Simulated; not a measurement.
# Cd2Al4O8, r2SCAN: a self-consistent calculation at fixed positions

Program: an electronic-structure code (development build), plane waves with its own PAW datasets. The cell is a known structure type with other elements put in, then strained and with its atoms displaced. It was generated, and needn't be a real material. It carries a charge of +2 e.

## Input

Lengths are in Å, energies in eV and positions fractional. Keys for the starting density, mixing and convergence are left out.

```yaml
crystal:
  lattice:
    - [0.001233, 4.34644, 4.356351]
    - [4.352115, -0.000672, 4.358255]
    - [4.350412, 4.346642, 0.001031]
  atoms:
    - { symbol: Cd, position: [0.116751, 0.131925, 0.140904] }
    - { symbol: Cd, position: [0.846947, 0.896527, 0.863415] }
    - { symbol: Al, position: [0.51254, 0.469169, 0.521422] }
    - { symbol: Al, position: [0.001001, 0.511757, 0.498033] }
    - { symbol: Al, position: [0.516279, 0.47664, 0.999446] }
    - { symbol: Al, position: [0.543326, 0.987167, 0.488462] }
    - { symbol: O, position: [0.289178, 0.254474, 0.238615] }
    - { symbol: O, position: [0.303132, 0.734192, 0.727305] }
    - { symbol: O, position: [0.238612, 0.291366, 0.700984] }
    - { symbol: O, position: [0.7207, 0.317813, 0.736906] }
    - { symbol: O, position: [0.723472, 0.282205, 0.234178] }
    - { symbol: O, position: [0.763344, 0.729852, 0.720081] }
    - { symbol: O, position: [0.262038, 0.698366, 0.293488] }
    - { symbol: O, position: [0.74115, 0.709308, 0.29463] }
kpoints:
  mp_grid: { grid: [4, 4, 4], shift: [0.5, 0.0, 0.5] }
magnetization:
  spin_polarized: false
scf:
  occupations: { method: gaussian, width: 0.0165 }
  lower_state_search: "off"
hamiltonian:
  pseudopotentials: { kind: paw }
  xc: r2scan
total_charge: 2
basis:
  ecutwfc: 500
```

## Result

- Free energy: -23272.9292 eV per cell, -1662.3521 eV per atom (its zero depends on the PAW datasets)
- Energy extrapolated to zero smearing: -23272.9284 eV per cell
- Valence electrons: 98
- k-points at the start of the run: 32
- Spin: not polarised

Electrons near each atom are the smooth valence density's integral over a sphere (radii in Å: Cd 1.40, Al 1.40, O 0.95). The spheres may overlap, only waves up to 11 Å⁻¹ are summed, and the values aren't ionic charges.

| Atom | Electrons |
|---|---|
| Cd 1 | 18.93 |
| Cd 2 | 18.79 |
| Al 3 | 2.72 |
| Al 4 | 2.80 |
| Al 5 | 2.75 |
| Al 6 | 2.19 |
| O 7 | 5.66 |
| O 8 | 5.56 |
| O 9 | 5.64 |
| O 10 | 5.79 |
| O 11 | 5.74 |
| O 12 | 5.76 |
| O 13 | 5.61 |
| O 14 | 5.65 |

Long-wave Fourier components of the smooth valence density, as the integral over the cell of the density times exp(-iG·r), in electrons:

| h k l | d, Å | Re | Im |
|---|---|---|---|
| 0 1 0 | 5.026 | 12.6 | -2.19 |
| 1 1 1 | 5.025 | -18.9 | -0.42 |
| 0 0 1 | 5.024 | 12.9 | -0.15 |
| 1 0 0 | 5.023 | 14.5 | 3.52 |
| 1 1 0 | 4.357 | -0.43 | -0.33 |
| 0 1 1 | 4.351 | -1.12 | -4.29 |
| 1 0 1 | 4.347 | -4.99 | 1.17 |
| 1 2 1 | 3.080 | -28.2 | 1.47 |
| 0 1 -1 | 3.078 | 29.5 | -4.59 |
| 1 0 -1 | 3.078 | 27.4 | 3.42 |
| 2 1 1 | 3.077 | -27.6 | -6.36 |
| 1 -1 0 | 3.075 | 28.0 | 3.33 |
| 1 1 2 | 3.075 | -27.5 | 2.88 |
| 1 2 0 | 2.627 | -16.3 | 1.15 |

This state isn't known to be the ground state.
